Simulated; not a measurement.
# H2Hf, a composed functional: a self-consistent calculation at fixed positions

Program: an electronic-structure code (development build), plane waves with its own PAW datasets. The cell is strained, with displaced atoms. It was generated, and needn't be a real material.

## Input

Lengths are in Å, energies in eV and positions fractional. Keys for the starting density, mixing and convergence are left out.

```yaml
crystal:
  lattice:
    - [-1.694966, 1.6829, 2.179621]
    - [1.637912, -1.724809, 2.167542]
    - [1.759943, 1.789785, -2.213044]
  atoms:
    - { symbol: H, position: [0.80465, 0.211197, 0.541782] }
    - { symbol: H, position: [0.254807, 0.722879, 0.515403] }
    - { symbol: Hf, position: [0.96766, 0.024563, 0.967791] }
kpoints:
  mp_grid: { grid: [4, 4, 4], shift: [0, 0, 0] }
magnetization:
  spin_polarized: false
scf:
  occupations: { method: fermi_dirac }
hamiltonian:
  pseudopotentials: { kind: paw }
  xc:
    exchange: hjs_pbesol
    correlation: pbesol
    exx: { coeff: 0.288, omega: 0.165 }
basis:
  ecutwfc: 420
```

## Result

The hybrid ran on the mesh above. Its free energy and density were then corrected to a 7×7×7 mesh, by adding the change that a PBEsol run showed between the two meshes.

- Free energy: -15667.8181 eV per cell, -5222.6060 eV per atom (its zero depends on the PAW datasets)
- Valence electrons: 28
- k-points at the start of the run: 36
- Spin: not polarised

Electrons near each atom are the smooth valence density's integral over a sphere (radii in Å: H 0.66, Hf 1.40). The spheres may overlap, only waves up to 11 Å⁻¹ are summed, and the values aren't ionic charges.

| Atom | Electrons |
|---|---|
| H 1 | 0.79 |
| H 2 | 0.77 |
| Hf 3 | 24.26 |

Long-wave Fourier components of the smooth valence density, as its integral over the cell times exp(-iG·r), in electrons:

| h k l | d, Å | Re | Im |
|---|---|---|---|
| 0 1 -1 | 2.736 | 15.1 | -5.77 |
| 1 0 -1 | 2.710 | 16.0 | 0.01 |
| 1 0 0 | 2.688 | 15.9 | 3.23 |
| 0 1 0 | 2.642 | 15.6 | -2.43 |
| 0 0 1 | 2.474 | 13.6 | 3.25 |
| 1 -1 0 | 2.383 | 12.6 | 5.55 |
| 1 1 -1 | 2.173 | 12.1 | -2.25 |
| 1 -1 1 | 1.735 | 9.12 | 4.87 |
| 1 -1 -1 | 1.698 | 10.3 | 1.33 |
| 1 1 -2 | 1.659 | 9.46 | -2.98 |
| 2 0 -1 | 1.610 | 9.42 | 1.67 |
| 1 1 0 | 1.607 | 9.57 | 0.44 |
| 0 2 -1 | 1.601 | 8.28 | -3.93 |
| 0 1 -2 | 1.490 | 6.66 | -4.00 |

This state isn't known to be the ground state.
